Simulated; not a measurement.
# NaHg4As3, a composed functional: a self-consistent calculation at fixed positions

Program: an electronic-structure code (development build), plane waves with its own PAW datasets. The cell is a known structure type with other elements put in, at an estimated volume. It was generated, and needn't be a real material.

## Input

Lengths are in Å, energies in eV and positions fractional. Keys for the starting density, mixing and convergence are left out.

```yaml
crystal:
  lattice:
    - [2.2657, 3.9243, 0.0]
    - [-2.2657, 3.9243, 0.0]
    - [0.0, -2.6162, 11.420559]
  atoms:
    - { symbol: Na, position: [0.5, 0.5, 0.5] }
    - { symbol: Hg, position: [0.09568, 0.09568, 0.28704] }
    - { symbol: Hg, position: [0.90432, 0.90432, 0.71296] }
    - { symbol: Hg, position: [0.29908, 0.29908, 0.89724] }
    - { symbol: Hg, position: [0.70092, 0.70092, 0.10276] }
    - { symbol: As, position: [0.22053, 0.22053, 0.66159] }
    - { symbol: As, position: [0.77947, 0.77947, 0.33841] }
    - { symbol: As, position: [0.0, 0.0, 0.0] }
kpoints:
  mp_grid: { grid: [3, 3, 1], shift: [0, 0, 0] }
magnetization:
  spin_polarized: false
scf:
  occupations: { method: fermi_dirac, width: 0.0595 }
hamiltonian:
  pseudopotentials: { kind: paw }
  xc:
    exchange: pbe
    correlation: pbe
    exx: { coeff: 0.262, omega: 0.127 }
basis:
  ecutwfc: 420
```

## Result

The hybrid ran on the mesh above. Its free energy and density were then corrected to a 5×5×2 mesh, by adding the change that a PBE run showed between the two meshes.

- Free energy: -71326.0068 eV per cell, -8915.7509 eV per atom (its zero depends on the PAW datasets)
- Valence electrons: 134
- k-points at the start of the run: 4
- Spin: not polarised

Electrons near each atom are the smooth valence density's integral over a sphere (radii in Å: Na 1.40, Hg 1.40, As 1.40). The spheres may overlap, only waves up to 11 Å⁻¹ are summed, and the values aren't ionic charges.

| Atom | Electrons |
|---|---|
| Na 1 | 8.20 |
| Hg 2 | 18.59 |
| Hg 3 | 18.59 |
| Hg 4 | 18.53 |
| Hg 5 | 18.53 |
| As 6 | 14.02 |
| As 7 | 14.02 |
| As 8 | 13.89 |

Long-wave Fourier components of the smooth valence density, as its integral over the cell times exp(-iG·r), in electrons:

| h k l | d, Å | Re | Im |
|---|---|---|---|
| 0 0 1 | 11.421 | 12.4 | 0.00 |
| 0 0 2 | 5.710 | -12.0 | 0.00 |
| 0 1 0 | 3.899 | 24.2 | 0.00 |
| 1 0 0 | 3.899 | 24.2 | 0.00 |
| 1 1 -1 | 3.899 | 24.2 | 0.00 |
| 0 1 -1 | 3.825 | -16.2 | 0.00 |
| 1 0 -1 | 3.825 | -16.2 | 0.00 |
| 1 1 0 | 3.825 | -16.2 | 0.00 |
| 0 0 3 | 3.807 | 35.6 | 0.00 |
| 0 1 1 | 3.568 | 23.0 | 0.00 |
| 1 0 1 | 3.568 | 23.0 | 0.00 |
| 1 1 -2 | 3.568 | 23.0 | 0.00 |
| 0 1 -2 | 3.405 | -33.4 | 0.00 |
| 1 0 -2 | 3.405 | -33.4 | 0.00 |

This state isn't known to be the ground state.
